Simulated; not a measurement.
# K2SeCl6, LDA: a self-consistent calculation at fixed positions

Program: an electronic-structure code (development build), plane waves with its own PAW datasets. The cell is a known structure type with other elements put in, at an estimated volume. It was generated, and needn't be a real material.

## Input

Lengths are in Å, energies in eV and positions fractional. Keys for the starting density, mixing and convergence are left out.

```yaml
crystal:
  lattice:
    - [0.0, 4.934914, 4.934914]
    - [4.934914, 0.0, 4.934914]
    - [4.934914, 4.934914, 0.0]
  atoms:
    - { symbol: K, position: [0.25, 0.25, 0.25] }
    - { symbol: K, position: [0.75, 0.75, 0.75] }
    - { symbol: Se, position: [0.0, 0.0, 0.0] }
    - { symbol: Cl, position: [0.755, 0.245, 0.245] }
    - { symbol: Cl, position: [0.245, 0.755, 0.245] }
    - { symbol: Cl, position: [0.245, 0.755, 0.755] }
    - { symbol: Cl, position: [0.755, 0.245, 0.755] }
    - { symbol: Cl, position: [0.245, 0.245, 0.755] }
    - { symbol: Cl, position: [0.755, 0.755, 0.245] }
kpoints:
  mp_grid: { grid: [3, 3, 3], shift: [0.0, 0.0, 0.0] }
magnetization:
  spin_polarized: false
scf:
  occupations: { method: fermi_dirac }
  lower_state_search: "off"
hamiltonian:
  pseudopotentials: { kind: paw }
  xc: lda
basis:
  ecutwfc: 420
```

## Result

- Free energy: -14650.2188 eV per cell, -1627.8021 eV per atom (its zero depends on the PAW datasets)
- Energy extrapolated to zero smearing: -14650.2188 eV per cell
- Valence electrons: 76
- k-points at the start of the run: 4
- Spin: not polarised

Electrons near each atom are the smooth valence density's integral over a sphere (radii in Å: K 1.40, Se 1.40, Cl 1.28). The spheres may overlap, only waves up to 11 Å⁻¹ are summed, and the values aren't ionic charges.

| Atom | Electrons |
|---|---|
| K 1 | 7.80 |
| K 2 | 7.80 |
| Se 3 | 14.83 |
| Cl 4 | 6.14 |
| Cl 5 | 6.14 |
| Cl 6 | 6.14 |
| Cl 7 | 6.14 |
| Cl 8 | 6.14 |
| Cl 9 | 6.14 |

Long-wave Fourier components of the smooth valence density, as its integral over the cell times exp(-iG·r), in electrons:

| h k l | d, Å | Re | Im |
|---|---|---|---|
| 0 0 1 | 5.698 | 15.0 | 0.00 |
| 0 1 0 | 5.698 | 15.0 | 0.00 |
| 1 0 0 | 5.698 | 15.0 | 0.00 |
| 1 1 1 | 5.698 | 15.0 | 0.00 |
| 0 1 1 | 4.935 | 10.4 | 0.00 |
| 1 0 1 | 4.935 | 10.4 | 0.00 |
| 1 1 0 | 4.935 | 10.4 | 0.00 |
| 0 1 -1 | 3.490 | 14.4 | 0.00 |
| 1 0 -1 | 3.490 | 14.4 | 0.00 |
| 1 1 2 | 3.490 | 14.4 | 0.00 |
| 1 2 1 | 3.490 | 14.4 | 0.00 |
| 1 -1 0 | 3.490 | 14.4 | 0.00 |
| 2 1 1 | 3.490 | 14.4 | 0.00 |
| 0 1 2 | 2.976 | 10.4 | 0.00 |

This state isn't known to be the ground state.
